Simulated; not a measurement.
# Se8Al4Li4, r2SCAN: a self-consistent calculation at fixed positions

Program: an electronic-structure code (development build), plane waves with its own PAW datasets. The cell is a known structure type with other elements put in, at an estimated volume, with no exact symmetry. It was generated, and needn't be a real material.

## Input

Lengths are in Å, energies in eV and positions fractional. Keys for the starting density, mixing and convergence are left out.

```yaml
crystal:
  lattice:
    - [6.72471084, -0.07634282, -0.22739561]
    - [-0.09248883, 8.5029222, -0.25684955]
    - [-0.21742298, -0.20271316, 6.59632943]
  atoms:
    - { symbol: Se, position: [0.040834, 0.095074, 0.639507] }
    - { symbol: Se, position: [0.930547, 0.883487, 0.115394] }
    - { symbol: Se, position: [0.368046, 0.635933, 0.139293] }
    - { symbol: Se, position: [0.538429, 0.380091, 0.670934] }
    - { symbol: Se, position: [0.436784, 0.154468, 0.126774] }
    - { symbol: Se, position: [0.597861, 0.876632, 0.589481] }
    - { symbol: Se, position: [0.087823, 0.652943, 0.622602] }
    - { symbol: Se, position: [0.91294, 0.366977, 0.094408] }
    - { symbol: Al, position: [0.063594, 0.170033, 0.012537] }
    - { symbol: Al, position: [0.916623, 0.899621, 0.531197] }
    - { symbol: Al, position: [0.444292, 0.6091, 0.514429] }
    - { symbol: Al, position: [0.559521, 0.373544, 0.977741] }
    - { symbol: Li, position: [0.057725, 0.62505, 0.052972] }
    - { symbol: Li, position: [0.923211, 0.383473, 0.485223] }
    - { symbol: Li, position: [0.412197, 0.116487, 0.52167] }
    - { symbol: Li, position: [0.586756, 0.872894, 0.024807] }
kpoints:
  mp_grid: { grid: [3, 2, 3], shift: [0.5, 0.5, 0.5] }
magnetization:
  spin_polarized: false
scf:
  occupations: { method: fermi_dirac }
  lower_state_search: "off"
hamiltonian:
  pseudopotentials: { kind: paw }
  xc: r2scan
basis:
  ecutwfc: 500
```

## Result

- Free energy: -46821.1426 eV per cell, -2926.3214 eV per atom (its zero depends on the PAW datasets)
- Energy extrapolated to zero smearing: -46821.1426 eV per cell
- Valence electrons: 152
- k-points at the start of the run: 9
- Spin: not polarised

Electrons near each atom are the smooth valence density's integral over a sphere (radii in Å: Se 1.40, Al 1.40, Li 1.40). The spheres may overlap, only waves up to 11 Å⁻¹ are summed, and the values aren't ionic charges.

| Atom | Electrons |
|---|---|
| Se 1 | 15.45 |
| Se 2 | 15.07 |
| Se 3 | 15.11 |
| Se 4 | 15.43 |
| Se 5 | 15.14 |
| Se 6 | 15.26 |
| Se 7 | 15.10 |
| Se 8 | 15.42 |
| Al 9 | 2.35 |
| Al 10 | 2.94 |
| Al 11 | 2.02 |
| Al 12 | 2.55 |
| Li 13 | 3.18 |
| Li 14 | 2.52 |
| Li 15 | 2.71 |
| Li 16 | 2.70 |

Long-wave Fourier components of the smooth valence density, as the integral over the cell of the density times exp(-iG·r), in electrons:

| h k l | d, Å | Re | Im |
|---|---|---|---|
| 0 1 0 | 8.489 | 3.00 | 1.55 |
| 1 0 0 | 6.712 | 3.11 | -1.65 |
| 0 0 1 | 6.576 | 3.47 | 2.05 |
| 0 1 -1 | 5.362 | -8.18 | -8.06 |
| 1 -1 0 | 5.331 | -0.28 | 1.73 |
| 1 1 0 | 5.202 | 9.22 | 14.4 |
| 0 1 1 | 5.049 | -3.73 | -7.67 |
| 1 0 -1 | 4.865 | 6.42 | -1.55 |
| 1 0 1 | 4.546 | 0.03 | 0.56 |
| 1 1 -1 | 4.272 | 3.00 | -5.31 |
| 0 2 0 | 4.245 | -4.68 | 2.77 |
| 1 -1 -1 | 4.171 | -8.46 | -12.3 |
| 1 -1 1 | 4.111 | -0.41 | 5.31 |
| 1 1 1 | 3.911 | 2.33 | 6.05 |

This state isn't known to be the ground state.
